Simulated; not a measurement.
# NEr3In, r2SCAN +U: a self-consistent calculation at fixed positions

Program: an electronic-structure code (development build), plane waves with its own PAW datasets. The cell is a slab in vacuum. It was generated, and needn't be a real material.

## Input

Lengths are in Å, energies in eV and positions fractional. Keys for the starting density, mixing and convergence are left out.

```yaml
crystal:
  lattice:
    - [4.777824, 0.0, 0.0]
    - [-0.058409, 4.701663, 0.0]
    - [0.0, 0.0, 19.41216349]
  atoms:
    - { symbol: "N", position: [0.493136, 0.481909, 0.56213021], spin: 0.0 }
    - { symbol: Er, position: [0.991526, 0.479029, 0.55856815], spin: 3.0 }
    - { symbol: Er, position: [0.494178, 0.991259, 0.55959966], spin: 3.0 }
    - { symbol: Er, position: [0.501578, 0.49313, 0.43786979], spin: 3.0 }
    - { symbol: In, position: [0.005901, 0.991485, 0.43802983], spin: 0.0 }
kpoints:
  mp_grid: { grid: [4, 4, 1], shift: [0.0, 0.5, 0.0] }
magnetization:
  spin_polarized: true
scf:
  occupations: { method: fermi_dirac }
hamiltonian:
  pseudopotentials: { kind: paw }
  xc: r2scan
  hubbard:
    projectors: all-electron-ortho-atomic
    sites: [{ species: Er, l: f, u_eff: 2.43 }]
efield:
  axis: 3
  dipole_correction: true
basis:
  ecutwfc: 500
```

## Result

- Free energy: -42297.4997 eV per cell, -8459.4999 eV per atom (its zero depends on the PAW datasets)
- Energy extrapolated to zero smearing: -42297.4559 eV per cell
- Valence electrons: 84
- k-points at the start of the run: 8
- Spin: collinear
- Total spin moment of the cell: about 9.9 μB

Electrons near each atom are the smooth valence density's integral over a sphere (radii in Å: N 1.02, Er 1.40, In 1.40). The spheres may overlap, only waves up to 11 Å⁻¹ are summed, and the values aren't ionic charges. The spin moments are the program's own, from other spheres that don't overlap.

| Atom | Electrons | Spin moment, μB |
|---|---|---|
| N 1 | 4.85 | -0.05 |
| Er 2 | 19.84 | 3.05 |
| Er 3 | 19.86 | 3.03 |
| Er 4 | 19.74 | 2.96 |
| In 5 | 11.50 | 0.01 |

Long-wave Fourier components of the smooth valence density, as its integral over the cell times exp(-iG·r), in electrons:

| h k l | d, Å | Re | Im |
|---|---|---|---|
| 0 0 1 | 19.412 | -77.0 | 4.50 |
| 0 0 2 | 9.706 | 57.8 | -8.32 |
| 0 0 3 | 6.471 | -31.5 | 10.9 |
| 0 0 4 | 4.853 | 3.76 | -12.1 |
| 1 0 0 | 4.777 | -11.9 | -0.09 |
| 0 1 0 | 4.702 | -11.7 | -2.09 |
| 1 0 1 | 4.639 | 10.8 | 1.09 |
| 1 0 -1 | 4.639 | 11.0 | -0.93 |
| 0 1 1 | 4.569 | 11.4 | 3.21 |
| 0 1 -1 | 4.569 | 10.2 | 0.65 |
| 1 0 2 | 4.286 | -8.04 | -2.01 |
| 1 0 -2 | 4.286 | -8.43 | 1.92 |
| 0 1 2 | 4.231 | -9.45 | -3.90 |
| 0 1 -2 | 4.231 | -7.31 | 0.91 |

This state isn't known to be the ground state. An open f shell has many self-consistent states, and a run often ends in a higher one.
